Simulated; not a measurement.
# Co3K, a composed functional: a self-consistent calculation at fixed positions

Program: an electronic-structure code (development build), plane waves with its own PAW datasets. The cell is a known structure type with other elements put in, at an estimated volume. It was generated, and needn't be a real material.

## Input

Lengths are in Å, energies in eV and positions fractional. Keys for the starting density, mixing and convergence are left out.

```yaml
crystal:
  lattice:
    - [4.359096, 0.0, 0.0]
    - [0.0, 4.359096, 0.0]
    - [0.0, 0.0, 4.359096]
  atoms:
    - { symbol: Co, position: [0.0, 0.5, 0.5], spin: 3.0 }
    - { symbol: Co, position: [0.5, 0.0, 0.5], spin: 3.0 }
    - { symbol: Co, position: [0.5, 0.5, 0.0], spin: 3.0 }
    - { symbol: K, position: [0.0, 0.0, 0.0] }
kpoints:
  mp_grid: { grid: [4, 4, 4], shift: [0, 0, 0] }
magnetization:
  spin_polarized: true
scf:
  occupations: { method: cold, width: 0.1311 }
hamiltonian:
  pseudopotentials: { kind: paw }
  xc: { exchange: pbesol, correlation: pbesol, exx: { coeff: 0.359 } }
basis:
  ecutwfc: 420
```

## Result

- Free energy: -16835.8006 eV per cell, -4208.9502 eV per atom (its zero depends on the PAW datasets)
- Energy extrapolated to zero smearing: -16835.8006 eV per cell
- Valence electrons: 60
- k-points at the start of the run: 10
- Spin: collinear
- Total spin moment of the cell: about 6.1 μB

Electrons near each atom are the smooth valence density's integral over a sphere (radii in Å: Co 1.39, K 1.40). The spheres may overlap, only waves up to 11 Å⁻¹ are summed, and the values aren't ionic charges. The spin moments are the program's own, from other spheres that don't overlap.

| Atom | Electrons | Spin moment, μB |
|---|---|---|
| Co 1 | 15.97 | 2.07 |
| Co 2 | 15.97 | 2.07 |
| Co 3 | 15.97 | 2.07 |
| K 4 | 7.95 | 0.00 |

Long-wave Fourier components of the smooth valence density, as its integral over the cell times exp(-iG·r), in electrons:

| h k l | d, Å | Re | Im |
|---|---|---|---|
| 0 0 1 | 4.359 | -8.07 | 0.00 |
| 0 1 0 | 4.359 | -8.07 | 0.00 |
| 1 0 0 | 4.359 | -8.07 | 0.00 |
| 0 1 1 | 3.082 | -7.56 | 0.00 |
| 0 1 -1 | 3.082 | -7.56 | 0.00 |
| 1 0 1 | 3.082 | -7.56 | 0.00 |
| 1 0 -1 | 3.082 | -7.56 | 0.00 |
| 1 1 0 | 3.082 | -7.56 | 0.00 |
| 1 -1 0 | 3.082 | -7.56 | 0.00 |
| 1 1 1 | 2.517 | 38.3 | 0.00 |
| 1 1 -1 | 2.517 | 38.3 | 0.00 |
| 1 -1 1 | 2.517 | 38.3 | 0.00 |
| 1 -1 -1 | 2.517 | 38.3 | 0.00 |
| 0 0 2 | 2.179 | 34.4 | 0.00 |

A later search on this cell and these settings reached a state 1.4 meV per atom lower, so the state above isn't the ground state.
